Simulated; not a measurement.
# As4F4In4, r2SCAN: a self-consistent calculation at fixed positions

Program: an electronic-structure code (development build), plane waves with its own PAW datasets. The cell is disordered. It was generated, and needn't be a real material.

## Input

Lengths are in Å, energies in eV and positions fractional. Keys for the starting density, mixing and convergence are left out.

```yaml
crystal:
  lattice:
    - [5.985238, -0.215133, 0.758964]
    - [-0.771027, 5.862883, 0.230113]
    - [0.253634, 0.060102, 6.194842]
  atoms:
    - { symbol: As, position: [0.636493, 0.67881, 0.491357] }
    - { symbol: As, position: [0.427562, 0.412648, 0.219104] }
    - { symbol: As, position: [0.25158, 0.513973, 0.857253] }
    - { symbol: As, position: [0.681299, 0.712619, 0.910888] }
    - { symbol: F, position: [0.990239, 0.683897, 0.082095] }
    - { symbol: F, position: [0.154742, 0.919457, 0.597797] }
    - { symbol: F, position: [0.696957, 0.239644, 0.08197] }
    - { symbol: F, position: [0.475953, 0.099567, 0.861118] }
    - { symbol: In, position: [0.950283, 0.080342, 0.276517] }
    - { symbol: In, position: [0.900616, 0.155995, 0.761301] }
    - { symbol: In, position: [0.059177, 0.550706, 0.459303] }
    - { symbol: In, position: [0.405258, 0.929231, 0.236995] }
kpoints:
  mp_grid: { grid: [3, 3, 3], shift: [0.5, 0.5, 0.5] }
magnetization:
  spin_polarized: false
scf:
  occupations: { method: fermi_dirac, width: 0.0343 }
  lower_state_search: "off"
hamiltonian:
  pseudopotentials: { kind: paw }
  xc: r2scan
basis:
  ecutwfc: 500
```

## Result

- Free energy: -45140.4988 eV per cell, -3761.7082 eV per atom (its zero depends on the PAW datasets)
- Energy extrapolated to zero smearing: -45140.4884 eV per cell
- Valence electrons: 140
- k-points at the start of the run: 14
- Spin: not polarised

Electrons near each atom are the smooth valence density's integral over a sphere (radii in Å: As 1.40, F 0.96, In 1.40). The spheres may overlap, only waves up to 11 Å⁻¹ are summed, and the values aren't ionic charges.

| Atom | Electrons |
|---|---|
| As 1 | 13.99 |
| As 2 | 13.99 |
| As 3 | 13.74 |
| As 4 | 13.90 |
| F 5 | 6.67 |
| F 6 | 6.70 |
| F 7 | 6.76 |
| F 8 | 6.68 |
| In 9 | 11.39 |
| In 10 | 11.37 |
| In 11 | 11.47 |
| In 12 | 11.39 |

Long-wave Fourier components of the smooth valence density, as its integral over the cell times exp(-iG·r), in electrons:

| h k l | d, Å | Re | Im |
|---|---|---|---|
| 0 0 1 | 6.099 | 8.32 | -7.47 |
| 1 0 0 | 5.868 | -4.30 | 2.71 |
| 0 1 0 | 5.827 | -9.15 | 11.6 |
| 1 0 1 | 4.655 | -16.0 | 11.6 |
| 1 -1 0 | 4.536 | 9.78 | 14.4 |
| 0 1 1 | 4.372 | -4.56 | -10.8 |
| 0 1 -1 | 4.070 | 2.32 | -7.59 |
| 1 0 -1 | 3.901 | -8.59 | -3.92 |
| 1 1 0 | 3.824 | 2.06 | 4.07 |
| 1 -1 1 | 3.787 | -14.4 | -0.44 |
| 1 -1 -1 | 3.508 | 7.63 | 1.54 |
| 1 1 1 | 3.503 | 0.90 | 11.5 |
| 0 0 2 | 3.049 | -6.22 | 13.2 |
| 1 1 -1 | 3.028 | -3.55 | 22.1 |

This state isn't known to be the ground state.
